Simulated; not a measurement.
# S4Dy2, PBE: a self-consistent calculation at fixed positions

Program: an electronic-structure code (development build), plane waves with its own PAW datasets. The cell is a known structure type with other elements put in, then strained and with its atoms displaced. It was generated, and needn't be a real material.

## Input

Lengths are in Å, energies in eV and positions fractional. Keys for the starting density, mixing and convergence are left out.

```yaml
crystal:
  lattice:
    - [4.030301, 0.008154, 0.027996]
    - [0.008154, 4.058626, 0.002543]
    - [0.057202, 0.005196, 8.185124]
  atoms:
    - { symbol: S, position: [0.017955, 0.967471, 0.973612] }
    - { symbol: S, position: [0.49044, 0.489181, 0.006196] }
    - { symbol: S, position: [0.558639, 0.056915, 0.605566] }
    - { symbol: S, position: [0.935199, 0.574436, 0.365422] }
    - { symbol: Dy, position: [0.515867, 0.041915, 0.270468] }
    - { symbol: Dy, position: [0.957513, 0.512466, 0.73853] }
kpoints:
  mp_grid: { grid: [5, 5, 3], shift: [0.0, 0.5, 0.0] }
magnetization:
  spin_polarized: false
scf:
  occupations: { method: fermi_dirac }
  lower_state_search: "off"
hamiltonian:
  pseudopotentials: { kind: paw }
  xc: pbe
basis:
  ecutwfc: 420
```

## Result

- Free energy: -24819.8708 eV per cell, -4136.6451 eV per atom (its zero depends on the PAW datasets)
- Energy extrapolated to zero smearing: -24819.1129 eV per cell
- Valence electrons: 64
- k-points at the start of the run: 38
- Spin: not polarised

Electrons near each atom are the smooth valence density's integral over a sphere (radii in Å: S 1.32, Dy 1.40). The spheres may overlap, only waves up to 11 Å⁻¹ are summed, and the values aren't ionic charges.

| Atom | Electrons |
|---|---|
| S 1 | 5.14 |
| S 2 | 5.13 |
| S 3 | 5.28 |
| S 4 | 5.27 |
| Dy 5 | 17.80 |
| Dy 6 | 17.81 |

Long-wave Fourier components of the smooth valence density, as its integral over the cell times exp(-iG·r), in electrons:

| h k l | d, Å | Re | Im |
|---|---|---|---|
| 0 0 1 | 8.184 | -0.91 | 0.07 |
| 0 0 2 | 4.092 | -21.6 | 2.74 |
| 0 1 0 | 4.059 | -0.37 | -1.84 |
| 1 0 0 | 4.030 | -0.53 | 7.82 |
| 0 1 1 | 3.638 | -4.32 | -21.9 |
| 1 0 1 | 3.636 | -0.79 | 21.0 |
| 0 1 -1 | 3.634 | 1.56 | 23.4 |
| 1 0 -1 | 3.596 | 3.24 | -26.8 |
| 1 0 2 | 2.892 | -0.77 | -4.10 |
| 0 1 2 | 2.883 | 0.08 | 3.36 |
| 0 1 -2 | 2.880 | 2.54 | 0.78 |
| 1 1 0 | 2.865 | -22.9 | 4.37 |
| 1 -1 0 | 2.854 | -22.8 | -8.75 |
| 1 0 -2 | 2.852 | -0.97 | -5.28 |

This state isn't known to be the ground state.
